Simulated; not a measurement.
# EuRuS2, PBE +U: a self-consistent calculation at fixed positions

Program: an electronic-structure code (development build), plane waves with its own PAW datasets. The cell is a known structure type with other elements put in, at an estimated volume. It was generated, and needn't be a real material.

## Input

Lengths are in Å, energies in eV and positions fractional. Keys for the starting density, mixing and convergence are left out.

```yaml
crystal:
  lattice:
    - [3.73741148, 0.0, 0.0]
    - [-1.86870525, 3.23669373, 0.0]
    - [-1.86870525, 1.07889758, 6.63354239]
  atoms:
    - { symbol: Eu, position: [0.5, 0.5, 0.5], spin: 0.84 }
    - { symbol: Ru, position: [0.0, 0.0, 0.0], spin: 0.24 }
    - { symbol: S, position: [0.23536, 0.76464, 0.70608] }
    - { symbol: S, position: [0.76464, 0.23536, 0.29392] }
kpoints:
  mp_grid: { grid: [6, 6, 3], shift: [0.5, 0.5, 0.0] }
magnetization:
  spin_polarized: true
scf:
  occupations: { method: fermi_dirac, width: 0.0119 }
hamiltonian:
  pseudopotentials: { kind: paw }
  xc: pbe
  hubbard:
    projectors: all-electron-ortho-atomic
    sites:
      - { species: Eu, l: f, u_eff: 2.27 }
      - { species: S, l: p, u_eff: 0.0 }
    v: [{ species: [Eu, S], l: [f, p], v: 1.58, r_cut: 3.065 }]
basis:
  ecutwfc: 420
```

## Result

- Free energy: -16449.5636 eV per cell, -4112.3909 eV per atom (its zero depends on the PAW datasets)
- Energy extrapolated to zero smearing: -16449.5630 eV per cell
- Valence electrons: 45
- k-points at the start of the run: 33
- Spin: collinear
- Total spin moment of the cell: about 3.0 μB

Electrons near each atom are the smooth valence density's integral over a sphere (radii in Å: Eu 1.40, Ru 1.40, S 1.32). The spheres may overlap, only waves up to 11 Å⁻¹ are summed, and the values aren't ionic charges. The spin moments are the program's own, from other spheres that don't overlap.

| Atom | Electrons | Spin moment, μB |
|---|---|---|
| Eu 1 | 15.21 | 6.26 |
| Ru 2 | 14.43 | -2.77 |
| S 3 | 5.51 | -0.25 |
| S 4 | 5.51 | -0.25 |

Long-wave Fourier components of the smooth valence density, as its integral over the cell times exp(-iG·r), in electrons:

| h k l | d, Å | Re | Im |
|---|---|---|---|
| 0 0 1 | 6.633 | -3.36 | 0.00 |
| 0 0 2 | 3.317 | 15.7 | 0.00 |
| 0 1 0 | 3.195 | 0.43 | 0.00 |
| 1 -1 -1 | 3.195 | 0.43 | 0.00 |
| 1 0 0 | 3.195 | 0.43 | 0.00 |
| 0 1 1 | 3.078 | 14.3 | 0.00 |
| 1 0 -1 | 3.078 | 14.3 | 0.00 |
| 1 -1 0 | 3.078 | 14.3 | 0.00 |
| 0 1 -1 | 2.713 | 21.6 | 0.00 |
| 1 0 1 | 2.713 | 21.6 | 0.00 |
| 1 -1 -2 | 2.713 | 21.6 | 0.00 |
| 0 1 2 | 2.511 | 1.62 | 0.00 |
| 1 0 -2 | 2.511 | 1.62 | 0.00 |
| 1 -1 1 | 2.511 | 1.62 | 0.00 |

This state isn't known to be the ground state.
